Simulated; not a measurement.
# Cd5O5, PBE: a self-consistent calculation at fixed positions

Program: an electronic-structure code (development build), plane waves with its own PAW datasets. The cell is a slab in vacuum. It was generated, and needn't be a real material.

## Input

Lengths are in Å, energies in eV and positions fractional. Keys for the starting density, mixing and convergence are left out.

```yaml
crystal:
  lattice:
    - [3.434614, 0.0, 0.0]
    - [-1.686604, 5.662849, 0.0]
    - [0.0, 0.0, 18.301399]
  atoms:
    - { symbol: Cd, position: [0.09186, 0.911708, 0.017751] }
    - { symbol: Cd, position: [0.281515, 0.466112, 0.099533] }
    - { symbol: Cd, position: [0.630395, 0.051078, 0.17324] }
    - { symbol: Cd, position: [0.966824, 0.551262, 0.255053] }
    - { symbol: Cd, position: [0.23535, 0.027196, 0.337951] }
    - { symbol: O, position: [0.773004, 0.174841, 0.0527] }
    - { symbol: O, position: [0.987257, 0.711365, 0.139685] }
    - { symbol: O, position: [0.254751, 0.241421, 0.21044] }
    - { symbol: O, position: [0.550268, 0.776472, 0.303097] }
    - { symbol: O, position: [0.808046, 0.315188, 0.383213] }
kpoints:
  mp_grid: { grid: [6, 3, 1], shift: [0.0, 0.5, 0.0] }
magnetization:
  spin_polarized: false
scf:
  occupations: { method: fermi_dirac }
  lower_state_search: "off"
hamiltonian:
  pseudopotentials: { kind: paw }
  xc: pbe
basis:
  ecutwfc: 420
```

## Result

- Free energy: -44102.0204 eV per cell, -4410.2020 eV per atom (its zero depends on the PAW datasets)
- Energy extrapolated to zero smearing: -44101.9316 eV per cell
- Valence electrons: 130
- k-points at the start of the run: 10
- Spin: not polarised

Electrons near each atom are the smooth valence density's integral over a sphere (radii in Å: Cd 1.40, O 0.95). The spheres may overlap, only waves up to 11 Å⁻¹ are summed, and the values aren't ionic charges.

| Atom | Electrons |
|---|---|
| Cd 1 | 18.55 |
| Cd 2 | 18.70 |
| Cd 3 | 18.78 |
| Cd 4 | 18.59 |
| Cd 5 | 18.55 |
| O 6 | 5.51 |
| O 7 | 5.54 |
| O 8 | 5.60 |
| O 9 | 5.52 |
| O 10 | 5.28 |

Long-wave Fourier components of the smooth valence density, as its integral over the cell times exp(-iG·r), in electrons:

| h k l | d, Å | Re | Im |
|---|---|---|---|
| 0 0 1 | 18.301 | 38.2 | -89.7 |
| 0 0 2 | 9.151 | -19.3 | -22.4 |
| 0 0 3 | 6.101 | 15.6 | -9.39 |
| 0 1 0 | 5.663 | 15.1 | -2.29 |
| 0 1 1 | 5.410 | -0.88 | 0.47 |
| 0 1 -1 | 5.410 | 7.22 | 8.14 |
| 0 1 2 | 4.815 | 6.80 | 12.6 |
| 0 1 -2 | 4.815 | 11.3 | -9.30 |
| 0 0 4 | 4.575 | -2.30 | -19.7 |
| 0 1 3 | 4.150 | 9.05 | 6.70 |
| 0 1 -3 | 4.150 | 27.6 | 12.9 |
| 0 0 5 | 3.660 | 1.85 | 3.24 |
| 0 1 4 | 3.559 | 7.65 | 17.4 |
| 0 1 -4 | 3.559 | -8.95 | 11.8 |

This state isn't known to be the ground state.
